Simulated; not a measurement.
# V2Cu4O8, PBE: a self-consistent calculation at fixed positions

Program: an electronic-structure code (development build), plane waves with its own PAW datasets. The cell is a known structure type with other elements put in, at an estimated volume. It was generated, and needn't be a real material.

## Input

Lengths are in Å, energies in eV and positions fractional. Keys for the starting density, mixing and convergence are left out.

```yaml
crystal:
  lattice:
    - [0.0, 3.97633185, 3.97633185]
    - [3.97633185, 0.0, 3.97633185]
    - [3.97633185, 3.97633185, 0.0]
  atoms:
    - { symbol: V, position: [0.125, 0.125, 0.125], spin: -3.69 }
    - { symbol: V, position: [0.875, 0.875, 0.875], spin: -3.69 }
    - { symbol: Cu, position: [0.5, 0.5, 0.5], spin: -1.0 }
    - { symbol: Cu, position: [0.0, 0.5, 0.5], spin: -1.0 }
    - { symbol: Cu, position: [0.5, 0.5, 0.0], spin: -1.0 }
    - { symbol: Cu, position: [0.5, 0.0, 0.5], spin: 1.0 }
    - { symbol: O, position: [0.2633, 0.2633, 0.2633], spin: 0.6 }
    - { symbol: O, position: [0.2899, 0.7367, 0.7367], spin: 0.6 }
    - { symbol: O, position: [0.2633, 0.2633, 0.7101], spin: 0.6 }
    - { symbol: O, position: [0.7367, 0.2899, 0.7367], spin: 0.6 }
    - { symbol: O, position: [0.7101, 0.2633, 0.2633], spin: 0.6 }
    - { symbol: O, position: [0.7367, 0.7367, 0.7367], spin: 0.6 }
    - { symbol: O, position: [0.2633, 0.7101, 0.2633], spin: 0.6 }
    - { symbol: O, position: [0.7367, 0.7367, 0.2899], spin: 0.6 }
kpoints:
  mp_grid: { grid: [4, 4, 4], shift: [0.0, 0.0, 0.0] }
magnetization:
  spin_polarized: true
scf:
  occupations: { method: fermi_dirac }
  lower_state_search: "off"
hamiltonian:
  pseudopotentials: { kind: paw }
  xc: pbe
total_charge: 1
basis:
  ecutwfc: 420
```

## Result

- Free energy: -36871.6842 eV per cell, -2633.6917 eV per atom (its zero depends on the PAW datasets)
- Valence electrons: 149
- Spin: collinear
- Total spin moment of the cell: about 1.6 μB

Electrons near each atom are the smooth valence density's integral over a sphere (radii in Å: V 1.40, Cu 1.40, O 0.95). The spheres may overlap, only waves up to 11 Å⁻¹ are summed, and the values aren't ionic charges. The spin moments are the program's own, from other spheres that don't overlap.

| Atom | Electrons | Spin moment, μB |
|---|---|---|
| V 1 | 12.89 | -0.27 |
| V 2 | 12.89 | -0.27 |
| Cu 3 | 20.15 | 0.34 |
| Cu 4 | 20.15 | 0.34 |
| Cu 5 | 20.15 | 0.34 |
| Cu 6 | 20.15 | 0.34 |
| O 7 | 5.76 | 0.10 |
| O 8 | 5.76 | 0.10 |
| O 9 | 5.76 | 0.10 |
| O 10 | 5.76 | 0.10 |
| O 11 | 5.76 | 0.10 |
| O 12 | 5.76 | 0.10 |
| O 13 | 5.76 | 0.10 |
| O 14 | 5.76 | 0.10 |

Long-wave Fourier components of the smooth valence density, as its integral over the cell times exp(-iG·r), in electrons:

| h k l | d, Å | Re | Im |
|---|---|---|---|
| 0 1 0 | 4.591 | -23.9 | 0.00 |
| 1 0 0 | 4.591 | -23.9 | 0.00 |
| 0 0 1 | 4.591 | -23.9 | 0.00 |
| 1 1 1 | 4.591 | 23.9 | 0.00 |
| 0 1 -1 | 2.812 | 16.6 | 0.00 |
| 1 0 -1 | 2.812 | 16.6 | 0.00 |
| 1 2 1 | 2.812 | -16.6 | 0.00 |
| 1 -1 0 | 2.812 | 16.6 | 0.00 |
| 2 1 1 | 2.812 | -16.6 | 0.00 |
| 1 1 2 | 2.812 | -16.6 | 0.00 |
| 0 2 1 | 2.398 | -34.3 | 0.00 |
| 1 2 0 | 2.398 | -34.3 | 0.00 |
| 2 0 1 | 2.398 | -34.3 | 0.00 |
| 2 1 0 | 2.398 | -34.3 | 0.00 |

This state isn't known to be the ground state.
